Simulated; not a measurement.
# YO2I, PBE: a self-consistent calculation at fixed positions

Program: an electronic-structure code (development build), plane waves with its own PAW datasets. The system is an isolated atom, molecule or cluster in a periodic box.

## Input

Lengths are in Å, energies in eV and positions fractional. Keys for the starting density, mixing and convergence are left out.

```yaml
crystal:
  lattice:
    - [16.456623, 0.0, 0.0]
    - [0.0, 16.456623, 0.0]
    - [0.0, 0.0, 16.456623]
  atoms:
    - { symbol: "Y", position: [0.5, 0.5, 0.5] }
    - { symbol: O, position: [0.618212686, 0.5, 0.548563759] }
    - { symbol: O, position: [0.440893657, 0.602375189, 0.548563759] }
    - { symbol: I, position: [0.405687607, 0.336646144, 0.577490233] }
kpoints:
  mp_grid: { grid: [1, 1, 1], shift: [0.0, 0.0, 0.0] }
magnetization:
  spin_polarized: false
scf:
  occupations: { method: fermi_dirac }
  lower_state_search: "off"
hamiltonian:
  pseudopotentials: { kind: paw }
  xc: pbe
basis:
  ecutwfc: 420
```

## Result

- Free energy: -12492.6278 eV per cell, -3123.1569 eV per atom (its zero depends on the PAW datasets)
- Energy extrapolated to zero smearing: -12492.4110 eV per cell
- Valence electrons: 40
- k-points at the start of the run: 1
- Spin: not polarised

Electrons near each atom are the smooth valence density's integral over a sphere (radii in Å: Y 1.40, O 0.95, I 1.40). The spheres may overlap, only waves up to 11 Å⁻¹ are summed, and the values aren't ionic charges.

| Atom | Electrons |
|---|---|
| Y 1 | 9.00 |
| O 2 | 5.37 |
| O 3 | 5.37 |
| I 4 | 14.98 |

Long-wave Fourier components of the smooth valence density, as its integral over the cell times exp(-iG·r), in electrons:

| h k l | d, Å | Re | Im |
|---|---|---|---|
| 0 0 1 | 16.457 | -36.7 | 11.8 |
| 0 1 0 | 16.457 | -29.8 | -10.5 |
| 1 0 0 | 16.457 | -34.2 | -7.38 |
| 0 1 1 | 11.637 | 33.2 | 1.36 |
| 0 1 -1 | 11.637 | 22.4 | 16.3 |
| 1 0 1 | 11.637 | 35.2 | -3.38 |
| 1 0 -1 | 11.637 | 27.8 | 15.9 |
| 1 1 0 | 11.637 | 19.3 | 10.5 |
| 1 -1 0 | 11.637 | 32.3 | -5.83 |
| 1 1 1 | 9.501 | -24.4 | -5.72 |
| 1 1 -1 | 9.501 | -12.9 | -11.6 |
| 1 -1 1 | 9.501 | -26.8 | 14.2 |
| 1 -1 -1 | 9.501 | -32.4 | -4.30 |
| 0 0 2 | 8.228 | 28.0 | -20.2 |

This state isn't known to be the ground state.
